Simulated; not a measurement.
# F12Fe2Nb2, PBE +U: a self-consistent calculation at fixed positions

Program: an electronic-structure code (development build), plane waves with its own PAW datasets. The cell matches entry 1000244 of the Crystallography Open Database, at 0.975 times its volume per atom.

## Input

Lengths are in Å, energies in eV and positions fractional. Keys for the starting density, mixing and convergence are left out.

```yaml
crystal:
  lattice:
    - [0.0, 3.08817133, 9.35121925]
    - [-2.67443724, -1.54408566, 9.35121925]
    - [2.67443724, -1.54408566, 9.35121925]
  atoms:
    - { symbol: F, position: [0.39455, 0.77675, 0.96115] }
    - { symbol: F, position: [0.89455, 0.27675, 0.46115] }
    - { symbol: F, position: [0.46115, 0.89455, 0.27675] }
    - { symbol: F, position: [0.96115, 0.39455, 0.77675] }
    - { symbol: F, position: [0.27675, 0.46115, 0.89455] }
    - { symbol: F, position: [0.77675, 0.96115, 0.39455] }
    - { symbol: F, position: [0.10545, 0.72325, 0.53885] }
    - { symbol: F, position: [0.60545, 0.22325, 0.03885] }
    - { symbol: F, position: [0.03885, 0.60545, 0.22325] }
    - { symbol: F, position: [0.53885, 0.10545, 0.72325] }
    - { symbol: F, position: [0.22325, 0.03885, 0.60545] }
    - { symbol: F, position: [0.72325, 0.53885, 0.10545] }
    - { symbol: Fe, position: [0.0, 0.0, 0.0] }
    - { symbol: Fe, position: [0.5, 0.5, 0.5] }
    - { symbol: Nb, position: [0.25, 0.25, 0.25] }
    - { symbol: Nb, position: [0.75, 0.75, 0.75] }
kpoints:
  mp_grid: { grid: [4, 4, 4], shift: [0.5, 0.5, 0.5] }
magnetization:
  spin_polarized: true
scf:
  occupations: { method: fermi_dirac }
hamiltonian:
  pseudopotentials: { kind: paw }
  xc: pbe
  hubbard:
    projectors: all-electron-ortho-atomic
    sites:
      - { species: Fe, l: d, u_eff: 5.07 }
      - { species: Nb, l: d, u_eff: 0.8 }
basis:
  ecutwfc: 420
```

## Result

- Free energy: -27769.7824 eV per cell, -1735.6114 eV per atom (its zero depends on the PAW datasets)
- Energy extrapolated to zero smearing: -27769.7253 eV per cell
- Valence electrons: 142
- k-points at the start of the run: 32 (the crystal's symmetry wasn't imposed)
- Spin: collinear
- Total spin moment of the cell: about 6.0 μB

Electrons near each atom are the smooth valence density's integral over a sphere (radii in Å: F 0.96, Fe 1.40, Nb 1.40). The spheres may overlap, only waves up to 11 Å⁻¹ are summed, and the values aren't ionic charges. The spin moments are the program's own, from other spheres that don't overlap.

| Atom | Electrons | Spin moment, μB |
|---|---|---|
| F 1 | 6.79 | 0.01 |
| F 2 | 6.79 | 0.01 |
| F 3 | 6.79 | 0.00 |
| F 4 | 6.79 | 0.00 |
| F 5 | 6.79 | 0.01 |
| F 6 | 6.79 | 0.01 |
| F 7 | 6.79 | 0.01 |
| F 8 | 6.79 | 0.01 |
| F 9 | 6.79 | 0.00 |
| F 10 | 6.79 | 0.00 |
| F 11 | 6.79 | 0.01 |
| F 12 | 6.79 | 0.01 |
| Fe 13 | 15.14 | 3.46 |
| Fe 14 | 15.14 | 3.46 |
| Nb 15 | 12.60 | -0.41 |
| Nb 16 | 12.60 | -0.41 |

Long-wave Fourier components of the smooth valence density, as its integral over the cell times exp(-iG·r), in electrons:

| h k l | d, Å | Re | Im |
|---|---|---|---|
| 2 2 2 | 4.676 | 0.94 | 0.00 |
| 1 0 1 | 4.399 | 2.72 | 0.00 |
| 1 1 0 | 4.399 | 2.80 | 0.00 |
| 0 1 1 | 4.399 | 2.84 | 0.00 |
| 1 1 2 | 3.865 | 58.3 | 0.00 |
| 1 2 1 | 3.865 | 58.4 | 0.00 |
| 2 1 1 | 3.865 | 58.4 | 0.00 |
| 3 2 3 | 2.796 | 20.6 | 0.00 |
| 3 3 2 | 2.796 | 20.5 | 0.00 |
| 2 3 3 | 2.796 | 20.5 | 0.00 |
| 0 1 -1 | 2.674 | 7.18 | 0.00 |
| 1 0 -1 | 2.674 | 7.05 | 0.00 |
| 1 -1 0 | 2.674 | 7.25 | 0.00 |
| 3 3 4 | 2.400 | 11.1 | 0.00 |

This state isn't known to be the ground state.
